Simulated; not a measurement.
# Cu2Bi4S8K2, PBE: a self-consistent calculation at fixed positions

Program: an electronic-structure code (development build), plane waves with its own PAW datasets. The cell is strained, with displaced atoms. It was generated, and needn't be a real material.

## Input

Lengths are in Å, energies in eV and positions fractional. Keys for the starting density, mixing and convergence are left out.

```yaml
crystal:
  lattice:
    - [4.006781, -0.087455, 0.058676]
    - [2.152903, -7.020372, 0.06887]
    - [-0.207746, 0.081871, -14.51972]
  atoms:
    - { symbol: Cu, position: [0.173934, 0.690606, 0.550927] }
    - { symbol: Cu, position: [0.861919, 0.266494, 0.010167] }
    - { symbol: Bi, position: [0.431283, 0.260385, 0.813881] }
    - { symbol: Bi, position: [0.60857, 0.791587, 0.325244] }
    - { symbol: S, position: [0.316186, 0.449267, 0.370475] }
    - { symbol: S, position: [0.75167, 0.468056, 0.875888] }
    - { symbol: S, position: [0.301384, 0.44062, 0.641103] }
    - { symbol: S, position: [0.756324, 0.501639, 0.147824] }
    - { symbol: Bi, position: [0.742675, 0.682546, 0.700217] }
    - { symbol: Bi, position: [0.352986, 0.293961, 0.183184] }
    - { symbol: S, position: [0.036405, 0.94693, 0.775274] }
    - { symbol: S, position: [0.990704, 0.035356, 0.27462] }
    - { symbol: K, position: [0.065258, 0.807487, 0.007427] }
    - { symbol: K, position: [0.83377, 0.236641, 0.479035] }
    - { symbol: S, position: [0.531808, 0.139617, 0.008997] }
    - { symbol: S, position: [0.580747, 0.867007, 0.503746] }
kpoints:
  mp_grid: { grid: [5, 3, 2], shift: [0.0, 0.0, 0.5] }
magnetization:
  spin_polarized: false
scf:
  occupations: { method: fermi_dirac }
  lower_state_search: "off"
hamiltonian:
  pseudopotentials: { kind: paw }
  xc: pbe
basis:
  ecutwfc: 420
```

## Result

- Free energy: -73133.7848 eV per cell, -4570.8615 eV per atom (its zero depends on the PAW datasets)
- Energy extrapolated to zero smearing: -73133.7814 eV per cell
- Valence electrons: 164
- k-points at the start of the run: 15
- Spin: not polarised

Electrons near each atom are the smooth valence density's integral over a sphere (radii in Å: Cu 1.40, Bi 1.40, S 1.32, K 1.40). The spheres may overlap, only waves up to 11 Å⁻¹ are summed, and the values aren't ionic charges.

| Atom | Electrons |
|---|---|
| Cu 1 | 18.54 |
| Cu 2 | 19.14 |
| Bi 3 | 12.72 |
| Bi 4 | 12.61 |
| S 5 | 5.19 |
| S 6 | 5.40 |
| S 7 | 5.42 |
| S 8 | 5.41 |
| Bi 9 | 12.68 |
| Bi 10 | 12.76 |
| S 11 | 5.21 |
| S 12 | 5.27 |
| K 13 | 7.88 |
| K 14 | 7.90 |
| S 15 | 5.93 |
| S 16 | 5.30 |

Long-wave Fourier components of the smooth valence density, as its integral over the cell times exp(-iG·r), in electrons:

| h k l | d, Å | Re | Im |
|---|---|---|---|
| 0 0 1 | 14.514 | 1.39 | 3.61 |
| 0 0 2 | 7.257 | 9.36 | -6.22 |
| 0 1 0 | 6.971 | -14.5 | -6.86 |
| 0 1 -1 | 6.310 | 13.1 | -35.9 |
| 0 1 1 | 6.259 | -4.24 | -50.2 |
| 0 1 -2 | 5.054 | -6.37 | -16.9 |
| 0 1 2 | 5.002 | 8.21 | 8.35 |
| 0 0 3 | 4.838 | 6.44 | 1.89 |
| 0 1 -3 | 3.994 | 18.0 | 17.5 |
| 0 1 3 | 3.956 | -6.26 | 10.4 |
| 1 1 0 | 3.892 | 8.21 | 10.9 |
| 1 0 0 | 3.804 | 1.68 | 7.28 |
| 1 1 -1 | 3.788 | 12.4 | -13.1 |
| 1 1 1 | 3.731 | -3.74 | -7.43 |

This state isn't known to be the ground state.
